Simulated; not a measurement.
# Rb4Mn2Na2O8, PBE: a self-consistent calculation at fixed positions

Program: an electronic-structure code (development build), plane waves with its own PAW datasets. The cell is strained, with displaced atoms. It was generated, and needn't be a real material.

## Input

Lengths are in Å, energies in eV and positions fractional. Keys for the starting density, mixing and convergence are left out.

```yaml
crystal:
  lattice:
    - [5.662247, 0.016072, -0.076864]
    - [0.016274, 5.721382, 0.006728]
    - [-0.398531, 0.008096, 7.905437]
  atoms:
    - { symbol: Rb, position: [0.303205, 0.254939, 0.504424] }
    - { symbol: Rb, position: [0.697416, 0.745339, 0.501274] }
    - { symbol: Rb, position: [0.854375, 0.249274, 0.819873] }
    - { symbol: Rb, position: [0.130634, 0.745421, 0.181819] }
    - { symbol: Mn, position: [0.780141, 0.248838, 0.255434] }
    - { symbol: Mn, position: [0.208202, 0.759622, 0.745309] }
    - { symbol: Na, position: [0.354011, 0.250127, 0.026447] }
    - { symbol: Na, position: [0.641735, 0.753582, 0.970552] }
    - { symbol: O, position: [0.794555, 0.248512, 0.468104] }
    - { symbol: O, position: [0.206418, 0.753451, 0.526961] }
    - { symbol: O, position: [0.058113, 0.255411, 0.178731] }
    - { symbol: O, position: [0.940025, 0.748857, 0.820938] }
    - { symbol: O, position: [0.632124, 0.021168, 0.188135] }
    - { symbol: O, position: [0.361512, 0.529241, 0.816094] }
    - { symbol: O, position: [0.367188, 0.983131, 0.81157] }
    - { symbol: O, position: [0.640046, 0.47557, 0.180713] }
kpoints:
  mp_grid: { grid: [3, 3, 3], shift: [0.5, 0.5, 0.0] }
magnetization:
  spin_polarized: false
scf:
  occupations: { method: fermi_dirac }
  lower_state_search: "off"
hamiltonian:
  pseudopotentials: { kind: paw }
  xc: pbe
basis:
  ecutwfc: 420
```

## Result

- Free energy: -28385.1425 eV per cell, -1774.0714 eV per atom (its zero depends on the PAW datasets)
- Energy extrapolated to zero smearing: -28384.8961 eV per cell
- Valence electrons: 132
- k-points at the start of the run: 14
- Spin: not polarised

Electrons near each atom are the smooth valence density's integral over a sphere (radii in Å: Rb 1.40, Mn 1.40, Na 1.40, O 0.95). The spheres may overlap, only waves up to 11 Å⁻¹ are summed, and the values aren't ionic charges.

| Atom | Electrons |
|---|---|
| Rb 1 | 7.51 |
| Rb 2 | 7.51 |
| Rb 3 | 7.49 |
| Rb 4 | 7.49 |
| Mn 5 | 17.90 |
| Mn 6 | 17.71 |
| Na 7 | 8.58 |
| Na 8 | 8.59 |
| O 9 | 5.69 |
| O 10 | 5.65 |
| O 11 | 5.69 |
| O 12 | 5.73 |
| O 13 | 5.75 |
| O 14 | 5.72 |
| O 15 | 5.74 |
| O 16 | 5.77 |

Long-wave Fourier components of the smooth valence density, as its integral over the cell times exp(-iG·r), in electrons:

| h k l | d, Å | Re | Im |
|---|---|---|---|
| 0 0 1 | 7.899 | 9.38 | 0.28 |
| 0 1 0 | 5.721 | 0.49 | 0.00 |
| 1 0 0 | 5.651 | -0.82 | 0.53 |
| 1 0 -1 | 4.742 | -33.3 | 0.04 |
| 0 1 1 | 4.639 | -30.9 | 0.91 |
| 0 1 -1 | 4.628 | 30.6 | -1.09 |
| 1 0 1 | 4.463 | 20.5 | 0.26 |
| 1 1 0 | 4.032 | 17.3 | 0.63 |
| 1 -1 0 | 4.009 | -18.1 | -1.44 |
| 0 0 2 | 3.950 | -16.6 | 0.18 |
| 1 1 -1 | 3.657 | -5.24 | 0.09 |
| 1 -1 -1 | 3.645 | 3.10 | -0.56 |
| 1 1 1 | 3.529 | -13.3 | 0.17 |
| 1 -1 1 | 3.509 | 14.3 | 1.00 |

This state isn't known to be the ground state.
